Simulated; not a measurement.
# Al4O8H4, PBE: a self-consistent calculation at fixed positions

Program: an electronic-structure code (development build), plane waves with its own PAW datasets. The cell is strained, with displaced atoms. It was generated, and needn't be a real material.

## Input

Lengths are in Å, energies in eV and positions fractional. Keys for the starting density, mixing and convergence are left out.

```yaml
crystal:
  lattice:
    - [4.237766, 0.063562, 0.090908]
    - [0.13711, 8.972749, -0.182551]
    - [0.059191, -0.055102, 2.758793]
  atoms:
    - { symbol: Al, position: [0.053988, 0.857906, 0.23555] }
    - { symbol: Al, position: [0.951103, 0.141838, 0.766813] }
    - { symbol: Al, position: [0.547078, 0.643618, 0.740237] }
    - { symbol: Al, position: [0.459211, 0.361064, 0.251198] }
    - { symbol: O, position: [0.709129, 0.193911, 0.266346] }
    - { symbol: O, position: [0.277794, 0.807069, 0.72599] }
    - { symbol: O, position: [0.205599, 0.294034, 0.756333] }
    - { symbol: O, position: [0.794299, 0.704311, 0.245535] }
    - { symbol: O, position: [0.180242, 0.056762, 0.252473] }
    - { symbol: O, position: [0.799396, 0.947353, 0.751808] }
    - { symbol: O, position: [0.705435, 0.445956, 0.767921] }
    - { symbol: O, position: [0.298133, 0.555271, 0.275698] }
    - { symbol: H, position: [0.37662, 0.109448, 0.245857] }
    - { symbol: H, position: [0.607826, 0.889363, 0.73875] }
    - { symbol: H, position: [0.877979, 0.389616, 0.752051] }
    - { symbol: H, position: [0.117644, 0.604604, 0.248203] }
kpoints:
  mp_grid: { grid: [4, 2, 6], shift: [0.0, 0.0, 0.5] }
magnetization:
  spin_polarized: false
scf:
  occupations: { method: fermi_dirac }
  lower_state_search: "off"
hamiltonian:
  pseudopotentials: { kind: paw }
  xc: pbe
basis:
  ecutwfc: 420
```

## Result

- Free energy: -6765.7960 eV per cell, -422.8623 eV per atom (its zero depends on the PAW datasets)
- Energy extrapolated to zero smearing: -6765.7960 eV per cell
- Valence electrons: 64
- k-points at the start of the run: 24
- Spin: not polarised

Electrons near each atom are the smooth valence density's integral over a sphere (radii in Å: Al 1.40, O 0.95, H 0.66). The spheres may overlap, only waves up to 11 Å⁻¹ are summed, and the values aren't ionic charges.

| Atom | Electrons |
|---|---|
| Al 1 | 5.16 |
| Al 2 | 5.26 |
| Al 3 | 4.44 |
| Al 4 | 4.46 |
| O 5 | 6.00 |
| O 6 | 6.03 |
| O 7 | 5.96 |
| O 8 | 5.97 |
| O 9 | 6.13 |
| O 10 | 6.09 |
| O 11 | 6.17 |
| O 12 | 6.17 |
| H 13 | 1.08 |
| H 14 | 1.06 |
| H 15 | 1.37 |
| H 16 | 1.35 |

Long-wave Fourier components of the smooth valence density, as its integral over the cell times exp(-iG·r), in electrons:

| h k l | d, Å | Re | Im |
|---|---|---|---|
| 0 1 0 | 8.964 | 0.85 | -0.13 |
| 0 2 0 | 4.482 | -1.37 | -0.29 |
| 1 0 0 | 4.233 | 1.46 | 0.19 |
| 1 1 0 | 3.875 | 5.75 | 0.10 |
| 1 -1 0 | 3.782 | 5.48 | 0.02 |
| 1 2 0 | 3.127 | -1.16 | 0.23 |
| 1 -2 0 | 3.030 | 1.00 | 0.57 |
| 0 3 0 | 2.988 | -1.23 | 0.05 |
| 0 0 1 | 2.755 | -0.99 | 0.00 |
| 0 1 -1 | 2.665 | -0.47 | -0.72 |
| 0 1 1 | 2.603 | -0.06 | -0.57 |
| 1 3 0 | 2.478 | 7.20 | -0.20 |
| 1 -3 0 | 2.406 | 4.13 | 1.12 |
| 0 2 -1 | 2.392 | 20.3 | 0.47 |

This state isn't known to be the ground state.
